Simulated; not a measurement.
# Rh2N2Li2, PBEsol with spin-orbit coupling: a self-consistent calculation at fixed positions

Program: an electronic-structure code (development build), plane waves with its own PAW datasets. The cell is a known structure type with other elements put in, at an estimated volume. It was generated, and needn't be a real material.

## Input

Lengths are in Å, energies in eV and positions fractional. Keys for the starting density, mixing and convergence are left out.

```yaml
crystal:
  lattice:
    - [0.0, 6.76671464, 0.0]
    - [-1.95338437, 3.38335732, 3.68013924]
    - [1.95338437, 3.38335732, 3.68013924]
  atoms:
    - { symbol: Rh, position: [0.16665, 0.49995, 0.50005], spin: 1, spin_axis: [0.36395, 0.63038, 0.68568] }
    - { symbol: Rh, position: [0.66665, 0.99995, 5.0e-05], spin: 1, spin_axis: [0.36395, 0.63038, 0.68568] }
    - { symbol: "N", position: [0.41665, 0.24995, 0.25005] }
    - { symbol: "N", position: [0.91665, 0.74995, 0.75005] }
    - { symbol: Li, position: [0.25, 0.75, 0.75] }
    - { symbol: Li, position: [0.75, 0.25, 0.25] }
kpoints:
  mp_grid: { grid: [4, 5, 5], shift: [0.5, 0.0, 0.0] }
magnetization:
  noncollinear: true
  spin_orbit: true
scf:
  occupations: { method: fermi_dirac }
hamiltonian:
  pseudopotentials: { kind: paw_fr }
  xc: pbesol
basis:
  ecutwfc: 420
```

## Result

- Free energy: -13843.2182 eV per cell, -2307.2030 eV per atom (its zero depends on the PAW datasets)
- Energy extrapolated to zero smearing: -13843.1684 eV per cell
- Valence electrons: 50
- k-points at the start of the run: 100
- Spin: spinor wavefunctions, with every site's spin moment under 0.01 μB

Electrons near each atom are the smooth valence density's integral over a sphere (radii in Å: Rh 1.40, N 1.02, Li 1.40). The spheres may overlap, only waves up to 11 Å⁻¹ are summed, and the values aren't ionic charges.

| Atom | Electrons |
|---|---|
| Rh 1 | 16.64 |
| Rh 2 | 16.64 |
| N 3 | 4.96 |
| N 4 | 4.96 |
| Li 5 | 2.78 |
| Li 6 | 2.78 |

Long-wave Fourier components of the smooth valence density, as its integral over the cell times exp(-iG·r), in electrons:

| h k l | d, Å | Re | Im |
|---|---|---|---|
| 0 1 1 | 3.680 | 12.9 | 0.00 |
| 1 1 0 | 3.383 | -11.3 | 26.3 |
| 1 0 1 | 3.383 | -11.3 | 26.3 |
| 2 1 1 | 3.383 | -11.3 | -26.4 |
| 1 0 -1 | 2.491 | -9.44 | 10.6 |
| 1 1 2 | 2.491 | -9.43 | 10.6 |
| 1 2 1 | 2.491 | -9.44 | 10.6 |
| 1 -1 0 | 2.491 | -9.43 | 10.6 |
| 2 0 0 | 2.491 | -9.43 | -10.6 |
| 2 2 2 | 2.491 | -9.43 | -10.6 |
| 0 1 -1 | 1.953 | 19.5 | 0.01 |
| 3 2 1 | 1.953 | 19.5 | 0.01 |
| 3 1 2 | 1.953 | 19.5 | 0.00 |
| 0 2 2 | 1.840 | 18.1 | 0.00 |

This state isn't known to be the ground state.
